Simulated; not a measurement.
# Ru2AlNb, r2SCAN: a self-consistent calculation at fixed positions

Program: an electronic-structure code (development build), plane waves with its own PAW datasets. The cell is strained, with displaced atoms. It was generated, and needn't be a real material.

## Input

Lengths are in Å, energies in eV and positions fractional. Keys for the starting density, mixing and convergence are left out.

```yaml
crystal:
  lattice:
    - [0.010596, 3.098225, 3.060887]
    - [3.085826, -0.002158, 3.073641]
    - [3.060202, 3.085356, 0.023466]
  atoms:
    - { symbol: Ru, position: [0.288595, 0.240751, 0.239409] }
    - { symbol: Ru, position: [0.755901, 0.747269, 0.745896] }
    - { symbol: Al, position: [0.013279, 0.039499, 0.967365] }
    - { symbol: Nb, position: [0.474388, 0.517183, 0.511451] }
kpoints:
  mp_grid: { grid: [5, 5, 5], shift: [0.0, 0.5, 0.0] }
magnetization:
  spin_polarized: false
scf:
  occupations: { method: methfessel_paxton, width: 0.181 }
  lower_state_search: "off"
hamiltonian:
  pseudopotentials: { kind: paw }
  xc: r2scan
basis:
  ecutwfc: 500
```

## Result

- Free energy: -16888.1002 eV per cell, -4222.0251 eV per atom (its zero depends on the PAW datasets)
- Energy extrapolated to zero smearing: -16888.1002 eV per cell
- Valence electrons: 48
- k-points at the start of the run: 63
- Spin: not polarised

Electrons near each atom are the smooth valence density's integral over a sphere (radii in Å: Ru 1.40, Al 1.40, Nb 1.40). The spheres may overlap, only waves up to 11 Å⁻¹ are summed, and the values aren't ionic charges.

| Atom | Electrons |
|---|---|
| Ru 1 | 15.46 |
| Ru 2 | 15.44 |
| Al 3 | 2.58 |
| Nb 4 | 11.60 |

Long-wave Fourier components of the smooth valence density, as the integral over the cell of the density times exp(-iG·r), in electrons:

| h k l | d, Å | Re | Im |
|---|---|---|---|
| 0 1 0 | 3.563 | -6.58 | 0.64 |
| 1 1 1 | 3.559 | -5.67 | -0.05 |
| 1 0 0 | 3.543 | -9.19 | -1.05 |
| 0 0 1 | 3.523 | -6.55 | 0.80 |
| 1 0 1 | 3.093 | -12.2 | 2.59 |
| 0 1 1 | 3.067 | -12.3 | -2.96 |
| 1 1 0 | 3.055 | -12.1 | 2.18 |
| 1 -1 0 | 2.183 | 17.0 | -1.19 |
| 1 2 1 | 2.178 | 17.3 | -0.76 |
| 2 1 1 | 2.177 | 16.9 | -1.91 |
| 1 1 2 | 2.173 | 17.2 | -0.52 |
| 0 1 -1 | 2.170 | 17.2 | -0.24 |
| 1 0 -1 | 2.152 | 16.6 | -1.38 |
| 1 -1 1 | 1.864 | -4.30 | -0.54 |

This state isn't known to be the ground state.
